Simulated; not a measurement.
# B2Os3Lu, r2SCAN: a self-consistent calculation at fixed positions

Program: an electronic-structure code (development build), plane waves with its own PAW datasets. The cell matches entry 1510750 of the Crystallography Open Database, at 0.984 times its volume per atom.

## Input

Lengths are in Å, energies in eV and positions fractional. Keys for the starting density, mixing and convergence are left out.

```yaml
crystal:
  lattice:
    - [5.425278, 0.0, 0.0]
    - [-2.712639, 4.69843, 0.0]
    - [0.0, 0.0, 3.047305]
  atoms:
    - { symbol: B, position: [0.3333, 0.6667, 0.0] }
    - { symbol: B, position: [0.6666, 0.3333, 0.0] }
    - { symbol: Os, position: [0.5, 0.0, 0.5] }
    - { symbol: Os, position: [0.5, 0.5, 0.5] }
    - { symbol: Os, position: [0.0, 0.5, 0.5] }
    - { symbol: Lu, position: [0.0, 0.0, 0.0] }
kpoints:
  mp_grid: { grid: [4, 4, 6], shift: [0.0, 0.0, 0.5] }
magnetization:
  spin_polarized: false
scf:
  occupations: { method: fermi_dirac, width: 0.0149 }
  lower_state_search: "off"
hamiltonian:
  pseudopotentials: { kind: paw }
  xc: r2scan
basis:
  ecutwfc: 500
```

## Result

- Free energy: -49251.8418 eV per cell, -8208.6403 eV per atom (its zero depends on the PAW datasets)
- Energy extrapolated to zero smearing: -49251.8396 eV per cell
- Valence electrons: 79
- k-points at the start of the run: 21
- Spin: not polarised

Electrons near each atom are the smooth valence density's integral over a sphere (radii in Å: B 1.15, Os 1.40, Lu 1.40). The spheres may overlap, only waves up to 11 Å⁻¹ are summed, and the values aren't ionic charges.

| Atom | Electrons |
|---|---|
| B 1 | 3.38 |
| B 2 | 3.38 |
| Os 3 | 15.31 |
| Os 4 | 15.31 |
| Os 5 | 15.31 |
| Lu 6 | 22.97 |

Long-wave Fourier components of the smooth valence density, as its integral over the cell times exp(-iG·r), in electrons:

| h k l | d, Å | Re | Im |
|---|---|---|---|
| 0 1 0 | 4.698 | 6.26 | 0.00 |
| 1 0 0 | 4.698 | 6.26 | 0.00 |
| 1 -1 0 | 4.698 | 6.26 | 0.00 |
| 0 0 1 | 3.047 | -7.49 | 0.00 |
| 1 1 0 | 2.713 | 10.1 | 0.00 |
| 1 -2 0 | 2.713 | 10.1 | 0.00 |
| 2 -1 0 | 2.713 | 10.1 | 0.00 |
| 0 1 1 | 2.557 | 21.9 | 0.00 |
| 0 1 -1 | 2.557 | 21.9 | 0.00 |
| 1 0 1 | 2.557 | 21.9 | 0.00 |
| 1 0 -1 | 2.557 | 21.9 | 0.00 |
| 1 -1 1 | 2.557 | 21.9 | 0.00 |
| 1 -1 -1 | 2.557 | 21.9 | 0.00 |
| 0 2 0 | 2.349 | 33.7 | 0.00 |

This state isn't known to be the ground state.
